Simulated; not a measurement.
# CH3, a composed functional: a self-consistent calculation at fixed positions

Program: an electronic-structure code (development build), plane waves with its own PAW datasets. The system is an isolated atom, molecule or cluster in a periodic box.

## Input

Lengths are in Å, energies in eV and positions fractional. Keys for the starting density, mixing and convergence are left out.

```yaml
crystal:
  lattice:
    - [11.26565, 0.0, 0.0]
    - [0.0, 10.365833, 0.0]
    - [0.0, 0.0, 11.32482]
  atoms:
    - { symbol: C, position: [0.504163718, 0.483488432, 0.480022458] }
    - { symbol: H, position: [0.540635721, 0.472305673, 0.567689233] }
    - { symbol: H, position: [0.5654186, 0.527694327, 0.432310767] }
    - { symbol: H, position: [0.4345814, 0.513599542, 0.49558873] }
kpoints:
  mp_grid: { grid: [1, 1, 1], shift: [0.0, 0.0, 0.0] }
magnetization:
  spin_polarized: false
scf:
  occupations: { method: fermi_dirac }
  lower_state_search: "off"
hamiltonian:
  pseudopotentials: { kind: paw }
  xc: { exchange: slater, correlation: lda }
basis:
  ecutwfc: 420
```

## Result

- Free energy: -285.4316 eV per cell, -71.3579 eV per atom (its zero depends on the PAW datasets)
- Energy extrapolated to zero smearing: -285.3622 eV per cell
- Valence electrons: 7
- k-points at the start of the run: 1
- Spin: not polarised

Electrons near each atom are the smooth valence density's integral over a sphere (radii in Å: C 1.06, H 0.66). The spheres may overlap, only waves up to 11 Å⁻¹ are summed, and the values aren't ionic charges.

| Atom | Electrons |
|---|---|
| C 1 | 4.54 |
| H 2 | 0.87 |
| H 3 | 0.99 |
| H 4 | 1.21 |

Long-wave Fourier components of the smooth valence density, as its integral over the cell times exp(-iG·r), in electrons:

| h k l | d, Å | Re | Im |
|---|---|---|---|
| 0 0 1 | 11.325 | -6.55 | -0.54 |
| 1 0 0 | 11.266 | -6.57 | 0.33 |
| 0 1 0 | 10.366 | -6.63 | -0.37 |
| 1 0 1 | 7.987 | 6.20 | 0.22 |
| 1 0 -1 | 7.987 | 6.12 | -0.78 |
| 0 1 1 | 7.646 | 6.28 | 0.86 |
| 0 1 -1 | 7.646 | 6.15 | -0.16 |
| 1 1 0 | 7.628 | 6.25 | 0.05 |
| 1 -1 0 | 7.628 | 6.21 | -0.67 |
| 1 1 1 | 6.327 | -5.97 | -0.52 |
| 1 1 -1 | 6.327 | -5.77 | 0.36 |
| 1 -1 1 | 6.327 | -5.80 | 0.09 |
| 1 -1 -1 | 6.327 | -5.84 | 1.10 |
| 0 0 2 | 5.662 | 5.39 | 0.94 |

This state isn't known to be the ground state.
